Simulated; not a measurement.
# N4, r2SCAN: a self-consistent calculation at fixed positions

Program: an electronic-structure code (development build), plane waves with its own PAW datasets. The cell matches entry 9012476 of the Crystallography Open Database, at 1.001 times its volume per atom.

## Input

Lengths are in Å, energies in eV and positions fractional. Keys for the starting density, mixing and convergence are left out.

```yaml
crystal:
  lattice:
    - [4.05109414, 0.0, 0.0]
    - [-2.02554707, 3.50834755, 0.0]
    - [0.0, 0.0, 6.60578412]
  atoms:
    - { symbol: "N", position: [0.33333, 0.66667, 0.338] }
    - { symbol: "N", position: [0.66666, 0.33333, 0.838] }
    - { symbol: "N", position: [0.33333, 0.66667, 0.162] }
    - { symbol: "N", position: [0.66667, 0.33334, 0.662] }
kpoints:
  mp_grid: { grid: [5, 5, 3], shift: [0.0, 0.0, 0.0] }
magnetization:
  spin_polarized: false
scf:
  occupations: { method: gaussian, width: 0.1894 }
  lower_state_search: "off"
hamiltonian:
  pseudopotentials: { kind: paw }
  xc: r2scan
basis:
  ecutwfc: 500
```

## Result

- Free energy: -1538.6316 eV per cell, -384.6579 eV per atom (its zero depends on the PAW datasets)
- Energy extrapolated to zero smearing: -1538.6316 eV per cell
- Valence electrons: 20
- k-points at the start of the run: 10
- Spin: not polarised

Electrons near each atom are the smooth valence density's integral over a sphere (radii in Å: N 1.02). The spheres may overlap, only waves up to 11 Å⁻¹ are summed, and the values aren't ionic charges.

| Atom | Electrons |
|---|---|
| N 1 | 5.30 |
| N 2 | 5.30 |
| N 3 | 5.30 |
| N 4 | 5.30 |

Long-wave Fourier components of the smooth valence density, as its integral over the cell times exp(-iG·r), in electrons:

| h k l | d, Å | Re | Im |
|---|---|---|---|
| 0 1 0 | 3.508 | -7.24 | 0.00 |
| 1 0 0 | 3.508 | -7.24 | 0.00 |
| 1 -1 0 | 3.508 | -7.24 | 0.00 |
| 0 0 2 | 3.303 | -5.89 | 0.00 |
| 0 1 1 | 3.099 | 9.67 | 0.00 |
| 0 1 -1 | 3.099 | -9.67 | 0.00 |
| 1 0 1 | 3.099 | -9.67 | 0.00 |
| 1 0 -1 | 3.099 | 9.67 | 0.00 |
| 1 -1 1 | 3.099 | 9.67 | 0.00 |
| 1 -1 -1 | 3.099 | -9.67 | 0.00 |
| 0 1 2 | 2.405 | 2.20 | 0.00 |
| 0 1 -2 | 2.405 | 2.20 | 0.00 |
| 1 0 2 | 2.405 | 2.20 | 0.00 |
| 1 0 -2 | 2.405 | 2.20 | 0.00 |

This state isn't known to be the ground state.
